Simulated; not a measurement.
# Si8Sr4, r2SCAN: a self-consistent calculation at fixed positions

Program: an electronic-structure code (development build), plane waves with its own PAW datasets. The cell matches entry 1536083 of the Crystallography Open Database, at 1.031 times its volume per atom.

## Input

Lengths are in Å, energies in eV and positions fractional. Keys for the starting density, mixing and convergence are left out.

```yaml
crystal:
  lattice:
    - [6.60221054, 0.0, 0.0]
    - [0.0, 6.60221054, 0.0]
    - [0.0, 0.0, 6.60221054]
  atoms:
    - { symbol: Si, position: [0.423, 0.423, 0.423] }
    - { symbol: Si, position: [0.327, 0.673, 0.173] }
    - { symbol: Si, position: [0.077, 0.577, 0.923] }
    - { symbol: Si, position: [0.173, 0.327, 0.673] }
    - { symbol: Si, position: [0.923, 0.077, 0.577] }
    - { symbol: Si, position: [0.827, 0.827, 0.827] }
    - { symbol: Si, position: [0.577, 0.923, 0.077] }
    - { symbol: Si, position: [0.673, 0.173, 0.327] }
    - { symbol: Sr, position: [0.125, 0.125, 0.125] }
    - { symbol: Sr, position: [0.625, 0.375, 0.875] }
    - { symbol: Sr, position: [0.375, 0.875, 0.625] }
    - { symbol: Sr, position: [0.875, 0.625, 0.375] }
kpoints:
  mp_grid: { grid: [3, 3, 3], shift: [0.5, 0.5, 0.5] }
magnetization:
  spin_polarized: false
scf:
  occupations: { method: fermi_dirac }
  lower_state_search: "off"
hamiltonian:
  pseudopotentials: { kind: paw }
  xc: r2scan
basis:
  ecutwfc: 500
```

## Result

- Free energy: -19338.0963 eV per cell, -1611.5080 eV per atom (its zero depends on the PAW datasets)
- Energy extrapolated to zero smearing: -19338.0660 eV per cell
- Valence electrons: 72
- k-points at the start of the run: 4
- Spin: not polarised

Electrons near each atom are the smooth valence density's integral over a sphere (radii in Å: Si 1.40, Sr 1.40). The spheres may overlap, only waves up to 11 Å⁻¹ are summed, and the values aren't ionic charges.

| Atom | Electrons |
|---|---|
| Si 1 | 3.40 |
| Si 2 | 3.40 |
| Si 3 | 3.40 |
| Si 4 | 3.40 |
| Si 5 | 3.40 |
| Si 6 | 3.40 |
| Si 7 | 3.40 |
| Si 8 | 3.40 |
| Sr 9 | 8.03 |
| Sr 10 | 8.03 |
| Sr 11 | 8.03 |
| Sr 12 | 8.03 |

Long-wave Fourier components of the smooth valence density, as its integral over the cell times exp(-iG·r), in electrons:

| h k l | d, Å | Re | Im |
|---|---|---|---|
| 0 1 1 | 4.668 | 0.00 | -5.80 |
| 0 1 -1 | 4.668 | 0.00 | -5.80 |
| 1 0 1 | 4.668 | 0.00 | -5.80 |
| 1 0 -1 | 4.668 | 0.00 | 5.80 |
| 1 1 0 | 4.668 | 0.00 | -5.80 |
| 1 -1 0 | 4.668 | 0.00 | -5.80 |
| 1 1 1 | 3.812 | 3.70 | 3.70 |
| 1 1 -1 | 3.812 | 3.70 | -3.70 |
| 1 -1 1 | 3.812 | 3.70 | -3.70 |
| 1 -1 -1 | 3.812 | 3.70 | 3.70 |
| 0 1 2 | 2.953 | 0.00 | -14.1 |
| 0 1 -2 | 2.953 | 0.00 | 14.1 |
| 0 2 1 | 2.953 | -14.1 | 0.00 |
| 0 2 -1 | 2.953 | 14.1 | 0.00 |

This state isn't known to be the ground state.
